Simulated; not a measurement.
# Mo6Se8, r2SCAN +U: a self-consistent calculation at fixed positions

Program: an electronic-structure code (development build), plane waves with its own PAW datasets. The cell is strained, with displaced atoms. It was generated, and needn't be a real material.

## Input

Lengths are in Å, energies in eV and positions fractional. Keys for the starting density, mixing and convergence are left out.

```yaml
crystal:
  lattice:
    - [4.717825, 2.718624, 3.701696]
    - [-4.710656, 2.720615, 3.691072]
    - [0.005309, -5.47303, 3.721293]
  atoms:
    - { symbol: Mo, position: [0.22595, 0.408816, 0.532522] }
    - { symbol: Mo, position: [0.543711, 0.209354, 0.412692] }
    - { symbol: Mo, position: [0.414138, 0.553359, 0.231405] }
    - { symbol: Mo, position: [0.783959, 0.579011, 0.460067] }
    - { symbol: Mo, position: [0.445224, 0.774327, 0.57113] }
    - { symbol: Mo, position: [0.582114, 0.461604, 0.778984] }
    - { symbol: Se, position: [0.381291, 0.12636, 0.736763] }
    - { symbol: Se, position: [0.738643, 0.385068, 0.130755] }
    - { symbol: Se, position: [0.138665, 0.744745, 0.388119] }
    - { symbol: Se, position: [0.6098, 0.898724, 0.266894] }
    - { symbol: Se, position: [0.258261, 0.619453, 0.883736] }
    - { symbol: Se, position: [0.87826, 0.258385, 0.64071] }
    - { symbol: Se, position: [0.19809, 0.204892, 0.206094] }
    - { symbol: Se, position: [0.792306, 0.792667, 0.795378] }
kpoints:
  mp_grid: { grid: [3, 3, 3], shift: [0.5, 0.5, 0.5] }
magnetization:
  spin_polarized: false
scf:
  occupations: { method: fermi_dirac }
  lower_state_search: "off"
hamiltonian:
  pseudopotentials: { kind: paw }
  xc: r2scan
  hubbard:
    projectors: atomic
    sites: [{ species: Mo, l: d, u: 2.11, j: 0.97 }]
basis:
  ecutwfc: 500
```

## Result

- Free energy: -73630.2340 eV per cell, -5259.3024 eV per atom (its zero depends on the PAW datasets)
- Energy extrapolated to zero smearing: -73630.0852 eV per cell
- Valence electrons: 212
- k-points at the start of the run: 14
- Spin: not polarised

Electrons near each atom are the smooth valence density's integral over a sphere (radii in Å: Mo 1.40, Se 1.40). The spheres may overlap, only waves up to 11 Å⁻¹ are summed, and the values aren't ionic charges.

| Atom | Electrons |
|---|---|
| Mo 1 | 13.01 |
| Mo 2 | 13.05 |
| Mo 3 | 13.02 |
| Mo 4 | 12.87 |
| Mo 5 | 13.09 |
| Mo 6 | 12.94 |
| Se 7 | 15.29 |
| Se 8 | 15.29 |
| Se 9 | 15.46 |
| Se 10 | 15.42 |
| Se 11 | 15.23 |
| Se 12 | 15.22 |
| Se 13 | 15.09 |
| Se 14 | 15.07 |

Eigenvalues of the Hubbard occupation matrices (for one spin):

- Mo 1 4d: 0.61 0.63 0.67 0.73 0.75
- Mo 2 4d: 0.62 0.66 0.67 0.72 0.74
- Mo 3 4d: 0.60 0.65 0.68 0.72 0.74
- Mo 4 4d: 0.61 0.63 0.67 0.72 0.73
- Mo 5 4d: 0.63 0.64 0.70 0.72 0.73
- Mo 6 4d: 0.63 0.64 0.66 0.72 0.74

Long-wave Fourier components of the smooth valence density, as its integral over the cell times exp(-iG·r), in electrons:

| h k l | d, Å | Re | Im |
|---|---|---|---|
| 0 0 1 | 6.614 | -35.8 | -0.85 |
| 1 0 0 | 6.580 | -35.1 | -2.63 |
| 0 1 0 | 6.569 | -32.3 | -0.79 |
| 0 1 -1 | 4.727 | 0.54 | 0.48 |
| 1 0 -1 | 4.725 | 6.88 | -0.19 |
| 1 -1 0 | 4.714 | -2.18 | 1.27 |
| 1 0 1 | 4.606 | -3.38 | 5.02 |
| 0 1 1 | 4.597 | -4.57 | -2.22 |
| 1 1 0 | 4.586 | -2.35 | -1.38 |
| 1 -1 1 | 3.842 | 14.4 | 3.66 |
| 1 1 -1 | 3.836 | 12.1 | -0.04 |
| 1 -1 -1 | 3.836 | 11.4 | -3.33 |
| 1 1 1 | 3.705 | 7.48 | -0.11 |
| 0 0 2 | 3.307 | -33.8 | 3.49 |

This state isn't known to be the ground state.
